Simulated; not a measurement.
# I2O2F2, a composed functional: a self-consistent calculation at fixed positions

Program: an electronic-structure code (development build), plane waves with its own PAW datasets. The cell is a known structure type with other elements put in, then strained and with its atoms displaced. It was generated, and needn't be a real material.

## Input

Lengths are in Å, energies in eV and positions fractional. Keys for the starting density, mixing and convergence are left out.

```yaml
crystal:
  lattice:
    - [3.834996, 0.011744, 0.02865]
    - [0.010179, 3.321868, -0.019537]
    - [0.056948, -0.044808, 7.613659]
  atoms:
    - { symbol: I, position: [0.999607, 0.528476, 0.117816] }
    - { symbol: I, position: [0.508102, 0.950442, 0.886155] }
    - { symbol: O, position: [0.03178, 0.033758, 0.980936] }
    - { symbol: O, position: [0.486642, 0.493341, 0.036811] }
    - { symbol: F, position: [0.997073, 0.988658, 0.352563] }
    - { symbol: F, position: [0.545339, 0.482584, 0.661794] }
kpoints:
  mp_grid: { grid: [3, 4, 2], shift: [0, 0, 0] }
magnetization:
  spin_polarized: false
scf:
  occupations: { method: fermi_dirac, width: 0.0211 }
hamiltonian:
  pseudopotentials: { kind: paw }
  xc: { preset: r2scan0, exx: 0.167 }
basis:
  ecutwfc: 500
```

## Result

The hybrid ran on the mesh above. Its free energy and density were then corrected to a 5×5×3 mesh, by adding the change that an r2SCAN run showed between the two meshes.

- Free energy: -17791.9217 eV per cell, -2965.3203 eV per atom (its zero depends on the PAW datasets)
- Valence electrons: 60
- k-points at the start of the run: 14
- Spin: not polarised

Electrons near each atom are the smooth valence density's integral over a sphere (radii in Å: I 1.40, O 0.95, F 0.96). The spheres may overlap, only waves up to 11 Å⁻¹ are summed, and the values aren't ionic charges.

| Atom | Electrons |
|---|---|
| I 1 | 15.69 |
| I 2 | 15.59 |
| O 3 | 6.03 |
| O 4 | 6.02 |
| F 5 | 6.65 |
| F 6 | 6.65 |

Long-wave Fourier components of the smooth valence density, as its integral over the cell times exp(-iG·r), in electrons:

| h k l | d, Å | Re | Im |
|---|---|---|---|
| 0 0 1 | 7.613 | 26.0 | -0.55 |
| 1 0 0 | 3.835 | 0.23 | 1.07 |
| 0 0 2 | 3.806 | 7.73 | -0.63 |
| 1 0 1 | 3.446 | -2.32 | -24.2 |
| 1 0 -1 | 3.404 | 0.88 | 20.6 |
| 0 1 0 | 3.322 | -0.40 | 3.84 |
| 0 1 -1 | 3.058 | -0.55 | -2.73 |
| 0 1 1 | 3.031 | -0.44 | 7.98 |
| 1 0 2 | 2.722 | 1.38 | -7.47 |
| 1 0 -2 | 2.681 | -0.25 | 4.21 |
| 0 0 3 | 2.538 | 6.59 | -2.03 |
| 1 1 0 | 2.518 | 0.47 | -2.17 |
| 0 1 -2 | 2.518 | 3.20 | -28.4 |
| 1 -1 0 | 2.503 | 0.83 | -0.48 |

This state isn't known to be the ground state.
